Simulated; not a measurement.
# F6NbSn, PBEsol with spin-orbit coupling: a self-consistent calculation at fixed positions

Program: an electronic-structure code (development build), plane waves with its own PAW datasets. The cell is a known structure type with other elements put in, then strained and with its atoms displaced. It was generated, and needn't be a real material.

## Input

Lengths are in Å, energies in eV and positions fractional. Keys for the starting density, mixing and convergence are left out.

```yaml
crystal:
  lattice:
    - [5.263864, -0.001283, 0.056494]
    - [-2.559278, 4.491134, 0.009186]
    - [0.123655, -2.638884, 4.936991]
  atoms:
    - { symbol: F, position: [0.279046, 0.864666, 0.747805] }
    - { symbol: F, position: [0.767208, 0.161557, 0.28549] }
    - { symbol: F, position: [0.593725, 0.457165, 0.728938] }
    - { symbol: F, position: [0.426112, 0.545695, 0.256025] }
    - { symbol: F, position: [0.848532, 0.116556, 0.735572] }
    - { symbol: F, position: [0.140189, 0.892435, 0.27258] }
    - { symbol: Nb, position: [0.99174, 0.975933, 0.975627], spin: 1, spin_axis: [0.02208, -0.47128, 0.88171] }
    - { symbol: Sn, position: [0.496626, 0.978998, 0.491665] }
kpoints:
  mp_grid: { grid: [4, 5, 4], shift: [0.5, 0.0, 0.5] }
magnetization:
  noncollinear: true
  spin_orbit: true
scf:
  occupations: { method: gaussian, width: 0.078 }
hamiltonian:
  pseudopotentials: { kind: paw_fr }
  xc: pbesol
basis:
  ecutwfc: 420
```

## Result

- Free energy: -15251.5154 eV per cell, -1906.4394 eV per atom (its zero depends on the PAW datasets)
- Energy extrapolated to zero smearing: -15251.5111 eV per cell
- Valence electrons: 69
- k-points at the start of the run: 80
- Spin: spinor wavefunctions
- Total spin moment of the cell: about (0.8, -2.3, 1.5) μB

Electrons near each atom are the smooth valence density's integral over a sphere (radii in Å: F 0.96, Nb 1.40, Sn 1.40). The spheres may overlap, only waves up to 11 Å⁻¹ are summed, and the values aren't ionic charges. The spin moments are the program's own, under a smooth weight round each atom that overlaps its neighbours', so an atom can show some of a neighbour's spin and they needn't add up to the total.

| Atom | Electrons | Spin moment (x, y, z), μB |
|---|---|---|
| F 1 | 6.78 | 0.04, -0.12, 0.08 |
| F 2 | 6.75 | 0.03, -0.09, 0.06 |
| F 3 | 6.71 | 0.03, -0.09, 0.06 |
| F 4 | 6.73 | 0.02, -0.06, 0.04 |
| F 5 | 6.77 | 0.04, -0.12, 0.08 |
| F 6 | 6.73 | 0.04, -0.11, 0.07 |
| Nb 7 | 11.29 | 0.48, -1.34, 0.86 |
| Sn 8 | 13.14 | 0.03, -0.06, 0.04 |

Long-wave Fourier components of the smooth valence density, as its integral over the cell times exp(-iG·r), in electrons:

| h k l | d, Å | Re | Im |
|---|---|---|---|
| 0 0 1 | 4.957 | -5.19 | 1.05 |
| 1 0 0 | 4.458 | -4.74 | 1.31 |
| 1 -1 0 | 4.318 | -3.24 | 0.35 |
| 0 1 -1 | 4.195 | -3.50 | -0.41 |
| 0 1 0 | 3.977 | 22.8 | 1.79 |
| 1 -1 1 | 3.852 | 21.8 | -1.92 |
| 1 0 -1 | 3.757 | 21.2 | -0.86 |
| 1 0 1 | 2.999 | 11.2 | -0.71 |
| 1 -1 -1 | 2.872 | 11.4 | -1.35 |
| 0 1 -2 | 2.754 | 9.80 | -3.00 |
| 2 -1 0 | 2.629 | -2.83 | -0.35 |
| 1 1 -1 | 2.609 | 3.54 | 2.33 |
| 1 -2 1 | 2.582 | -4.20 | -2.20 |
| 0 1 1 | 2.573 | -0.86 | 1.89 |

This state isn't known to be the ground state.
